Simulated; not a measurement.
# Ga2Te4Be2, r2SCAN: a self-consistent calculation at fixed positions

Program: an electronic-structure code (development build), plane waves with its own PAW datasets. The cell is a known structure type with other elements put in, at an estimated volume. It was generated, and needn't be a real material.

## Input

Lengths are in Å, energies in eV and positions fractional. Keys for the starting density, mixing and convergence are left out.

```yaml
crystal:
  lattice:
    - [0.0, 0.0, 6.422802]
    - [3.94303, -3.94303, 3.211401]
    - [3.94303, 3.94303, -3.211401]
  atoms:
    - { symbol: Ga, position: [0.75, 0.5, 0.5] }
    - { symbol: Ga, position: [0.25, 0.5, 0.5] }
    - { symbol: Te, position: [0.67, 0.5, 0.84] }
    - { symbol: Te, position: [0.17, 0.16, 0.5] }
    - { symbol: Te, position: [0.33, 0.5, 0.16] }
    - { symbol: Te, position: [0.83, 0.84, 0.5] }
    - { symbol: Be, position: [0.25, 0.0, 0.0] }
    - { symbol: Be, position: [0.75, 0.0, 0.0] }
kpoints:
  mp_grid: { grid: [4, 3, 3], shift: [0.0, 0.0, 0.0] }
magnetization:
  spin_polarized: false
scf:
  occupations: { method: fermi_dirac }
  lower_state_search: "off"
hamiltonian:
  pseudopotentials: { kind: paw }
  xc: r2scan
basis:
  ecutwfc: 500
```

## Result

- Free energy: -35742.5114 eV per cell, -4467.8139 eV per atom (its zero depends on the PAW datasets)
- Energy extrapolated to zero smearing: -35742.4585 eV per cell
- Valence electrons: 94
- k-points at the start of the run: 14
- Spin: not polarised

Electrons near each atom are the smooth valence density's integral over a sphere (radii in Å: Ga 1.40, Te 1.40, Be 1.31). The spheres may overlap, only waves up to 11 Å⁻¹ are summed, and the values aren't ionic charges.

| Atom | Electrons |
|---|---|
| Ga 1 | 12.46 |
| Ga 2 | 12.46 |
| Te 3 | 14.23 |
| Te 4 | 14.23 |
| Te 5 | 14.23 |
| Te 6 | 14.23 |
| Be 7 | 1.00 |
| Be 8 | 1.00 |

Long-wave Fourier components of the smooth valence density, as its integral over the cell times exp(-iG·r), in electrons:

| h k l | d, Å | Re | Im |
|---|---|---|---|
| 0 0 1 | 5.576 | -32.8 | 0.00 |
| 0 1 0 | 5.576 | -32.8 | 0.00 |
| 0 1 1 | 3.943 | -2.43 | 0.00 |
| 0 1 -1 | 3.943 | -2.43 | 0.00 |
| 2 1 -1 | 3.211 | 20.3 | 0.00 |
| 1 0 1 | 3.091 | -28.6 | 0.00 |
| 1 0 -2 | 3.091 | 28.6 | 0.00 |
| 1 1 1 | 3.091 | 28.6 | 0.00 |
| 1 1 -2 | 3.091 | -28.6 | 0.00 |
| 1 2 0 | 3.091 | -28.6 | 0.00 |
| 1 2 -1 | 3.091 | 28.6 | 0.00 |
| 1 -1 0 | 3.091 | 28.6 | 0.00 |
| 1 -1 -1 | 3.091 | -28.6 | 0.00 |
| 0 0 2 | 2.788 | 27.9 | 0.00 |

This state isn't known to be the ground state.
